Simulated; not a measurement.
# Cd4Pd4Eu4, a composed functional: a self-consistent calculation at fixed positions

Program: an electronic-structure code (development build), plane waves with its own PAW datasets. The cell is strained, with displaced atoms. It was generated, and needn't be a real material.

## Input

Lengths are in Å, energies in eV and positions fractional. Keys for the starting density, mixing and convergence are left out.

```yaml
crystal:
  lattice:
    - [7.354324, 0.024534, -0.12808]
    - [0.014466, 4.3638, 0.083786]
    - [-0.148308, 0.164543, 8.277035]
  atoms:
    - { symbol: Cd, position: [0.133433, 0.182515, 0.084164] }
    - { symbol: Cd, position: [0.367252, 0.683931, 0.597526] }
    - { symbol: Cd, position: [0.624581, 0.219552, 0.461034] }
    - { symbol: Cd, position: [0.830086, 0.755662, 0.930934] }
    - { symbol: Pd, position: [0.275216, 0.288829, 0.381762] }
    - { symbol: Pd, position: [0.219604, 0.775509, 0.914606] }
    - { symbol: Pd, position: [0.801913, 0.272975, 0.123118] }
    - { symbol: Pd, position: [0.722798, 0.774338, 0.609117] }
    - { symbol: Eu, position: [0.983773, 0.262008, 0.694501] }
    - { symbol: Eu, position: [0.435163, 0.686908, 0.180151] }
    - { symbol: Eu, position: [0.539967, 0.192063, 0.895871] }
    - { symbol: Eu, position: [0.974255, 0.812497, 0.359251] }
kpoints:
  mp_grid: { grid: [3, 4, 2], shift: [0.5, 0.0, 0.5] }
magnetization:
  spin_polarized: false
scf:
  occupations: { method: fermi_dirac }
  lower_state_search: "off"
hamiltonian:
  pseudopotentials: { kind: paw }
  xc:
    exchange: { pbe: { weight: 1.0, kappa: 1.238, mu: 0.1043 } }
    correlation: pbe
basis:
  ecutwfc: 420
```

## Result

- Free energy: -94673.7279 eV per cell, -7889.4773 eV per atom (its zero depends on the PAW datasets)
- Energy extrapolated to zero smearing: -94672.0151 eV per cell
- Valence electrons: 220
- k-points at the start of the run: 12
- Spin: not polarised

Electrons near each atom are the smooth valence density's integral over a sphere (radii in Å: Cd 1.40, Pd 1.40, Eu 1.40). The spheres may overlap, only waves up to 11 Å⁻¹ are summed, and the values aren't ionic charges.

| Atom | Electrons |
|---|---|
| Cd 1 | 19.11 |
| Cd 2 | 18.83 |
| Cd 3 | 19.01 |
| Cd 4 | 18.96 |
| Pd 5 | 17.38 |
| Pd 6 | 17.41 |
| Pd 7 | 17.40 |
| Pd 8 | 17.51 |
| Eu 9 | 14.74 |
| Eu 10 | 14.86 |
| Eu 11 | 14.83 |
| Eu 12 | 14.76 |

Long-wave Fourier components of the smooth valence density, as its integral over the cell times exp(-iG·r), in electrons:

| h k l | d, Å | Re | Im |
|---|---|---|---|
| 0 0 1 | 8.268 | 4.55 | -1.26 |
| 1 0 0 | 7.351 | 0.19 | 2.94 |
| 1 0 -1 | 5.593 | 31.4 | -1.01 |
| 1 0 1 | 5.399 | 8.78 | -5.74 |
| 0 1 0 | 4.361 | 6.25 | -0.48 |
| 0 0 2 | 4.134 | 32.5 | -4.25 |
| 0 1 1 | 3.921 | -15.6 | 0.46 |
| 0 1 -1 | 3.796 | 32.3 | -1.73 |
| 1 1 0 | 3.764 | 13.3 | 4.21 |
| 1 -1 0 | 3.738 | 6.88 | 10.1 |
| 2 0 0 | 3.675 | -20.3 | 9.19 |
| 1 0 -2 | 3.659 | -17.1 | 6.13 |
| 1 0 2 | 3.550 | -2.01 | 6.91 |
| 1 -1 -1 | 3.474 | -1.16 | -1.31 |

This state isn't known to be the ground state.
